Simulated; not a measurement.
# CoO2H, a composed functional: a self-consistent calculation at fixed positions

Program: an electronic-structure code (development build), plane waves with its own PAW datasets. The cell matches entry 9009885 of the Crystallography Open Database, at 1.030 times its volume per atom.

## Input

Lengths are in Å, energies in eV and positions fractional. Keys for the starting density, mixing and convergence are left out.

```yaml
crystal:
  lattice:
    - [2.881947, 0.0, 0.0]
    - [-1.440973, 2.495843, 0.0]
    - [-1.440973, 0.831948, 4.494918]
  atoms:
    - { symbol: Co, position: [0.0, 0.0, 0.0] }
    - { symbol: O, position: [0.4051, 0.5949, 0.2153] }
    - { symbol: O, position: [0.5949, 0.4051, 0.7847] }
    - { symbol: H, position: [0.5, 0.5, 0.5] }
kpoints:
  mp_grid: { grid: [7, 7, 4], shift: [0.0, 0.0, 0.5] }
magnetization:
  spin_polarized: false
scf:
  occupations: { method: gaussian, width: 0.048 }
  lower_state_search: "off"
hamiltonian:
  pseudopotentials: { kind: paw }
  xc:
    exchange: { pbe: { weight: 1.0, kappa: 0.999, mu: 0.1703 } }
    correlation: pbesol
basis:
  ecutwfc: 420
```

## Result

- Free energy: -6258.6940 eV per cell, -1564.6735 eV per atom (its zero depends on the PAW datasets)
- Energy extrapolated to zero smearing: -6258.6940 eV per cell
- Valence electrons: 30
- k-points at the start of the run: 56
- Spin: not polarised

Electrons near each atom are the smooth valence density's integral over a sphere (radii in Å: Co 1.39, O 0.95, H 0.66). The spheres may overlap, only waves up to 11 Å⁻¹ are summed, and the values aren't ionic charges.

| Atom | Electrons |
|---|---|
| Co 1 | 17.74 |
| O 2 | 5.72 |
| O 3 | 5.72 |
| H 4 | 0.70 |

Long-wave Fourier components of the smooth valence density, as its integral over the cell times exp(-iG·r), in electrons:

| h k l | d, Å | Re | Im |
|---|---|---|---|
| 0 0 1 | 4.495 | 16.1 | 0.00 |
| 0 1 0 | 2.454 | 4.47 | 0.00 |
| 1 -1 -1 | 2.454 | 4.47 | 0.00 |
| 1 0 0 | 2.454 | 4.47 | 0.00 |
| 0 1 1 | 2.341 | 13.9 | 0.00 |
| 1 0 -1 | 2.341 | 13.9 | 0.00 |
| 1 -1 0 | 2.341 | 13.9 | 0.00 |
| 0 0 2 | 2.248 | 4.53 | 0.00 |
| 0 1 -1 | 2.006 | 5.54 | 0.00 |
| 1 0 1 | 2.006 | 5.54 | 0.00 |
| 1 -1 -2 | 2.006 | 5.54 | 0.00 |
| 0 1 2 | 1.832 | 13.7 | 0.00 |
| 1 0 -2 | 1.832 | 13.7 | 0.00 |
| 1 -1 1 | 1.832 | 13.7 | 0.00 |

This state isn't known to be the ground state.
